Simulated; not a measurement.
# Pb2V2O6, r2SCAN: a self-consistent calculation at fixed positions

Program: an electronic-structure code (development build), plane waves with its own PAW datasets. The cell matches entry 4004041 of the Crystallography Open Database, at 0.961 times its volume per atom.

## Input

Lengths are in Å, energies in eV and positions fractional. Keys for the starting density, mixing and convergence are left out.

```yaml
crystal:
  lattice:
    - [3.75307168, 3.75307168, 0.0]
    - [0.0, 3.75307168, 4.58849324]
    - [3.75307168, 0.0, 4.58849324]
  atoms:
    - { symbol: Pb, position: [0.0, 0.0, 0.0], spin: 0.0 }
    - { symbol: Pb, position: [0.5, 0.5, 0.5], spin: 0.0 }
    - { symbol: V, position: [0.21615, 0.28385, 0.28385], spin: 2.0 }
    - { symbol: V, position: [0.71615, 0.78385, 0.78385], spin: -2.0 }
    - { symbol: O, position: [0.39565, 0.10435, 0.10435], spin: 0.0 }
    - { symbol: O, position: [0.89565, 0.60435, 0.60435], spin: 0.0 }
    - { symbol: O, position: [0.40405, 0.59595, 0.09595], spin: 0.0 }
    - { symbol: O, position: [0.90405, 0.09595, 0.59595], spin: 0.0 }
    - { symbol: O, position: [0.40405, 0.09595, 0.59595], spin: 0.0 }
    - { symbol: O, position: [0.90405, 0.59595, 0.09595], spin: 0.0 }
kpoints:
  mp_grid: { grid: [4, 4, 4], shift: [0.0, 0.0, 0.0] }
magnetization:
  spin_polarized: true
scf:
  occupations: { method: fermi_dirac }
hamiltonian:
  pseudopotentials: { kind: paw }
  xc: r2scan
basis:
  ecutwfc: 500
```

## Result

- Free energy: -33092.8894 eV per cell, -3309.2889 eV per atom (its zero depends on the PAW datasets)
- Energy extrapolated to zero smearing: -33092.8874 eV per cell
- Valence electrons: 90
- k-points at the start of the run: 13
- Spin: collinear
- Total spin moment of the cell: about 0.0 μB

Electrons near each atom are the smooth valence density's integral over a sphere (radii in Å: Pb 1.40, V 1.40, O 0.95). The spheres may overlap, only waves up to 11 Å⁻¹ are summed, and the values aren't ionic charges. The spin moments are the program's own, from other spheres that don't overlap.

| Atom | Electrons | Spin moment, μB |
|---|---|---|
| Pb 1 | 11.97 | 0.00 |
| Pb 2 | 11.97 | 0.00 |
| V 3 | 13.61 | 0.69 |
| V 4 | 13.61 | -0.69 |
| O 5 | 5.75 | -0.08 |
| O 6 | 5.75 | 0.08 |
| O 7 | 5.77 | 0.00 |
| O 8 | 5.77 | 0.00 |
| O 9 | 5.77 | 0.00 |
| O 10 | 5.77 | 0.00 |

Long-wave Fourier components of the smooth valence density, as its integral over the cell times exp(-iG·r), in electrons:

| h k l | d, Å | Re | Im |
|---|---|---|---|
| 0 1 1 | 4.588 | -3.26 | 18.1 |
| 1 0 1 | 3.753 | -10.5 | 0.00 |
| 1 1 0 | 3.753 | -10.5 | 0.00 |
| 1 2 1 | 2.905 | 26.9 | 1.81 |
| 1 0 -1 | 2.905 | 26.9 | -1.81 |
| 1 1 2 | 2.905 | 26.9 | 1.81 |
| 1 -1 0 | 2.905 | 26.9 | -1.81 |
| 2 1 1 | 2.654 | 19.6 | 0.00 |
| 0 1 -1 | 2.654 | 19.6 | 0.00 |
| 0 0 2 | 2.297 | 5.75 | -15.2 |
| 0 2 0 | 2.297 | 5.75 | -15.2 |
| 2 0 0 | 2.297 | 5.75 | 15.2 |
| 2 2 2 | 2.297 | 5.75 | -15.2 |
| 0 2 2 | 2.294 | 2.44 | -23.4 |

This state isn't known to be the ground state.
